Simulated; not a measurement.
# F12K2Nb2O8Ta2B2, a composed functional: a self-consistent calculation at fixed positions

Program: an electronic-structure code (development build), plane waves with its own PAW datasets. The cell is a stack of two films. It was generated, and needn't be a real material.

## Input

Lengths are in Å, energies in eV and positions fractional. Keys for the starting density, mixing and convergence are left out.

```yaml
crystal:
  lattice:
    - [5.212244, -0.037388, 0.076333]
    - [0.067983, -9.550696, -0.200186]
    - [0.123181, 0.177663, 8.348246]
  atoms:
    - { symbol: F, position: [0.573472, 0.833815, 0.602248] }
    - { symbol: F, position: [0.432432, 0.626325, 0.339118] }
    - { symbol: F, position: [0.028815, 0.841138, 0.435801] }
    - { symbol: F, position: [0.16157, 0.621502, 0.048021] }
    - { symbol: F, position: [0.032522, 0.353517, 0.606012] }
    - { symbol: F, position: [0.143509, 0.113584, 0.351908] }
    - { symbol: F, position: [0.567012, 0.34747, 0.437712] }
    - { symbol: F, position: [0.436708, 0.109606, 0.042198] }
    - { symbol: F, position: [0.595163, 0.980837, 0.342752] }
    - { symbol: F, position: [0.011112, 0.487556, 0.349086] }
    - { symbol: F, position: [0.000522, 0.98868, 0.058171] }
    - { symbol: F, position: [0.584925, 0.483, 0.033319] }
    - { symbol: K, position: [0.819501, 0.730029, 0.181674] }
    - { symbol: K, position: [0.799615, 0.244321, 0.210185] }
    - { symbol: Nb, position: [0.335022, 0.990117, 0.551847] }
    - { symbol: Nb, position: [0.287074, 0.497092, 0.542862] }
    - { symbol: O, position: [0.727556, 0.315601, 0.92568] }
    - { symbol: O, position: [0.243701, 0.374587, 0.916774] }
    - { symbol: O, position: [0.19336, 0.620563, 0.760403] }
    - { symbol: O, position: [0.680305, 0.045919, 0.754829] }
    - { symbol: O, position: [0.883638, 0.878485, 0.929583] }
    - { symbol: O, position: [0.650299, 0.629271, 0.843791] }
    - { symbol: O, position: [0.141762, 0.051241, 0.867053] }
    - { symbol: O, position: [0.405933, 0.801527, 0.926261] }
    - { symbol: Ta, position: [0.413644, 0.218201, 0.802327] }
    - { symbol: Ta, position: [0.91729, 0.459648, 0.798424] }
    - { symbol: B, position: [0.420698, 0.722153, 0.807911] }
    - { symbol: B, position: [0.931172, 0.963739, 0.784783] }
kpoints:
  mp_grid: { grid: [4, 2, 2], shift: [0.0, 0.5, 0.0] }
magnetization:
  spin_polarized: false
scf:
  occupations: { method: fermi_dirac, width: 0.065 }
  lower_state_search: "off"
hamiltonian:
  pseudopotentials: { kind: paw }
  xc: { exchange: slater, correlation: lyp }
basis:
  ecutwfc: 420
```

## Result

- Free energy: -45004.5301 eV per cell, -1607.3046 eV per atom (its zero depends on the PAW datasets)
- Energy extrapolated to zero smearing: -45004.4154 eV per cell
- Valence electrons: 208
- k-points at the start of the run: 8
- Spin: not polarised

Electrons near each atom are the smooth valence density's integral over a sphere (radii in Å: F 0.96, K 1.40, Nb 1.40, O 0.95, Ta 1.40, B 1.15). The spheres may overlap, only waves up to 11 Å⁻¹ are summed, and the values aren't ionic charges.

| Atom | Electrons |
|---|---|
| F 1 | 6.62 |
| F 2 | 6.52 |
| F 3 | 6.51 |
| F 4 | 6.50 |
| F 5 | 6.74 |
| F 6 | 6.53 |
| F 7 | 6.57 |
| F 8 | 6.53 |
| F 9 | 6.53 |
| F 10 | 6.54 |
| F 11 | 6.49 |
| F 12 | 6.48 |
| K 13 | 7.88 |
| K 14 | 7.86 |
| Nb 15 | 10.83 |
| Nb 16 | 11.07 |
| O 17 | 5.52 |
| O 18 | 5.56 |
| O 19 | 5.63 |
| O 20 | 5.60 |
| O 21 | 5.47 |
| O 22 | 5.57 |
| O 23 | 5.53 |
| O 24 | 5.75 |
| Ta 25 | 11.13 |
| Ta 26 | 11.28 |
| B 27 | 4.86 |
| B 28 | 3.69 |

Long-wave Fourier components of the smooth valence density, as its integral over the cell times exp(-iG·r), in electrons:

| h k l | d, Å | Re | Im |
|---|---|---|---|
| 0 1 0 | 9.543 | -5.39 | -4.43 |
| 0 0 1 | 8.340 | 7.86 | 21.9 |
| 0 1 -1 | 6.417 | -6.83 | 3.26 |
| 0 1 1 | 6.152 | 5.24 | -6.08 |
| 1 0 0 | 5.210 | -4.89 | -11.0 |
| 0 2 0 | 4.772 | 23.3 | 3.98 |
| 1 1 0 | 4.603 | -6.50 | 3.77 |
| 1 -1 0 | 4.544 | -6.44 | -0.35 |
| 1 0 1 | 4.479 | 15.3 | 8.39 |
| 1 0 -1 | 4.361 | -6.45 | 21.6 |
| 0 2 -1 | 4.220 | -1.57 | -21.0 |
| 0 0 2 | 4.170 | 10.5 | 28.9 |
| 1 -1 1 | 4.070 | 5.40 | -20.6 |
| 0 2 1 | 4.068 | -21.1 | -10.6 |

This state isn't known to be the ground state.
